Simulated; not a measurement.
# Se8Lu8, PBE: a self-consistent calculation at fixed positions

Program: an electronic-structure code (development build), plane waves with its own PAW datasets. The cell is disordered. It was generated, and needn't be a real material.

## Input

Lengths are in Å, energies in eV and positions fractional. Keys for the starting density, mixing and convergence are left out.

```yaml
crystal:
  lattice:
    - [7.712574, -1.016683, 0.717413]
    - [1.223534, 6.103264, 0.849132]
    - [0.004297, 0.567958, 8.052159]
  atoms:
    - { symbol: Se, position: [0.945619, 0.864971, 0.107234] }
    - { symbol: Se, position: [0.0871, 0.59045, 0.913342] }
    - { symbol: Se, position: [0.16818, 0.256374, 0.478928] }
    - { symbol: Se, position: [0.111553, 0.524889, 0.221127] }
    - { symbol: Se, position: [0.985528, 0.064381, 0.330714] }
    - { symbol: Se, position: [0.700629, 0.929303, 0.309363] }
    - { symbol: Se, position: [0.839223, 0.331927, 0.804775] }
    - { symbol: Se, position: [0.083748, 0.081893, 0.76975] }
    - { symbol: Lu, position: [0.404231, 0.226838, 0.187597] }
    - { symbol: Lu, position: [0.353183, 0.869853, 0.960458] }
    - { symbol: Lu, position: [0.809503, 0.428907, 0.446983] }
    - { symbol: Lu, position: [0.407915, 0.663215, 0.349515] }
    - { symbol: Lu, position: [0.503816, 0.521847, 0.734914] }
    - { symbol: Lu, position: [0.502165, 0.084613, 0.580306] }
    - { symbol: Lu, position: [0.706213, 0.56804, 0.058019] }
    - { symbol: Lu, position: [0.865306, 0.805614, 0.657422] }
kpoints:
  mp_grid: { grid: [3, 3, 3], shift: [0.0, 0.5, 0.5] }
magnetization:
  spin_polarized: false
scf:
  occupations: { method: fermi_dirac }
  lower_state_search: "off"
hamiltonian:
  pseudopotentials: { kind: paw }
  xc: pbe
basis:
  ecutwfc: 420
```

## Result

- Free energy: -161612.3796 eV per cell, -10100.7737 eV per atom (its zero depends on the PAW datasets)
- Energy extrapolated to zero smearing: -161612.1527 eV per cell
- Valence electrons: 328
- k-points at the start of the run: 14
- Spin: not polarised

Electrons near each atom are the smooth valence density's integral over a sphere (radii in Å: Se 1.40, Lu 1.40). The spheres may overlap, only waves up to 11 Å⁻¹ are summed, and the values aren't ionic charges.

| Atom | Electrons |
|---|---|
| Se 1 | 15.26 |
| Se 2 | 15.15 |
| Se 3 | 15.31 |
| Se 4 | 15.34 |
| Se 5 | 15.25 |
| Se 6 | 15.20 |
| Se 7 | 15.15 |
| Se 8 | 15.19 |
| Lu 9 | 22.88 |
| Lu 10 | 22.92 |
| Lu 11 | 22.95 |
| Lu 12 | 22.91 |
| Lu 13 | 22.90 |
| Lu 14 | 22.92 |
| Lu 15 | 22.92 |
| Lu 16 | 22.87 |

Long-wave Fourier components of the smooth valence density, as its integral over the cell times exp(-iG·r), in electrons:

| h k l | d, Å | Re | Im |
|---|---|---|---|
| 0 0 1 | 7.885 | -11.2 | -13.0 |
| 1 0 0 | 7.770 | -5.01 | 13.3 |
| 0 1 0 | 6.139 | -14.6 | 13.0 |
| 1 0 1 | 5.735 | -5.85 | -13.1 |
| 0 1 1 | 5.389 | -13.9 | 37.7 |
| 1 0 -1 | 5.354 | 17.1 | -22.8 |
| 1 1 0 | 4.971 | -5.56 | -19.7 |
| 1 -1 0 | 4.676 | 19.9 | -18.5 |
| 1 1 1 | 4.657 | 30.1 | 10.3 |
| 0 1 -1 | 4.437 | -10.6 | 32.5 |
| 1 -1 -1 | 4.230 | -29.9 | -27.0 |
| 0 0 2 | 3.942 | -18.2 | 3.10 |
| 2 0 0 | 3.885 | 29.4 | 44.6 |
| 1 1 -1 | 3.864 | -7.69 | -22.1 |

This state isn't known to be the ground state.
